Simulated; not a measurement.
# Dy2Si2F2, r2SCAN: a self-consistent calculation at fixed positions

Program: an electronic-structure code (development build), plane waves with its own PAW datasets. The cell is a known structure type with other elements put in, at an estimated volume. It was generated, and needn't be a real material.

## Input

Lengths are in Å, energies in eV and positions fractional. Keys for the starting density, mixing and convergence are left out.

```yaml
crystal:
  lattice:
    - [3.640196, 0.0, 0.0]
    - [0.0, 3.640196, 0.0]
    - [0.0, 0.0, 6.373614]
  atoms:
    - { symbol: Dy, position: [0.25, 0.25, 0.1962] }
    - { symbol: Dy, position: [0.75, 0.75, 0.8038] }
    - { symbol: Si, position: [0.25, 0.25, 0.6432] }
    - { symbol: Si, position: [0.75, 0.75, 0.3568] }
    - { symbol: F, position: [0.75, 0.25, 0.0] }
    - { symbol: F, position: [0.25, 0.75, 0.0] }
kpoints:
  mp_grid: { grid: [5, 5, 3], shift: [0.0, 0.0, 0.0] }
magnetization:
  spin_polarized: false
scf:
  occupations: { method: fermi_dirac }
  lower_state_search: standard
hamiltonian:
  pseudopotentials: { kind: paw }
  xc: r2scan
basis:
  ecutwfc: 500
```

## Result

- Free energy: -24127.1227 eV per cell, -4021.1871 eV per atom (its zero depends on the PAW datasets)
- Energy extrapolated to zero smearing: -24126.9051 eV per cell
- Valence electrons: 62
- k-points at the start of the run: 38 (the crystal's symmetry wasn't imposed)
- Spin: not polarised

Electrons near each atom are the smooth valence density's integral over a sphere (radii in Å: Dy 1.40, Si 1.40, F 0.96). The spheres may overlap, only waves up to 11 Å⁻¹ are summed, and the values aren't ionic charges.

| Atom | Electrons |
|---|---|
| Dy 1 | 18.26 |
| Dy 2 | 18.26 |
| Si 3 | 3.36 |
| Si 4 | 3.36 |
| F 5 | 6.89 |
| F 6 | 6.89 |

Long-wave Fourier components of the smooth valence density, as its integral over the cell times exp(-iG·r), in electrons:

| h k l | d, Å | Re | Im |
|---|---|---|---|
| 0 0 1 | 6.374 | 20.9 | 0.00 |
| 1 0 0 | 3.640 | -0.05 | 0.00 |
| 0 0 2 | 3.187 | -10.2 | 0.00 |
| 0 1 1 | 3.161 | -22.8 | 0.00 |
| 0 1 -1 | 3.161 | 22.8 | 0.00 |
| 1 0 1 | 3.161 | -22.8 | 0.00 |
| 1 0 -1 | 3.161 | 22.8 | 0.00 |
| 1 1 0 | 2.574 | -13.6 | 0.00 |
| 1 -1 0 | 2.574 | 13.6 | 0.00 |
| 0 1 2 | 2.398 | -13.9 | 0.00 |
| 0 1 -2 | 2.398 | 13.9 | 0.00 |
| 1 0 2 | 2.398 | -13.9 | 0.00 |
| 1 0 -2 | 2.398 | 13.9 | 0.00 |
| 1 1 1 | 2.387 | 3.00 | 0.00 |

This state isn't known to be the ground state.
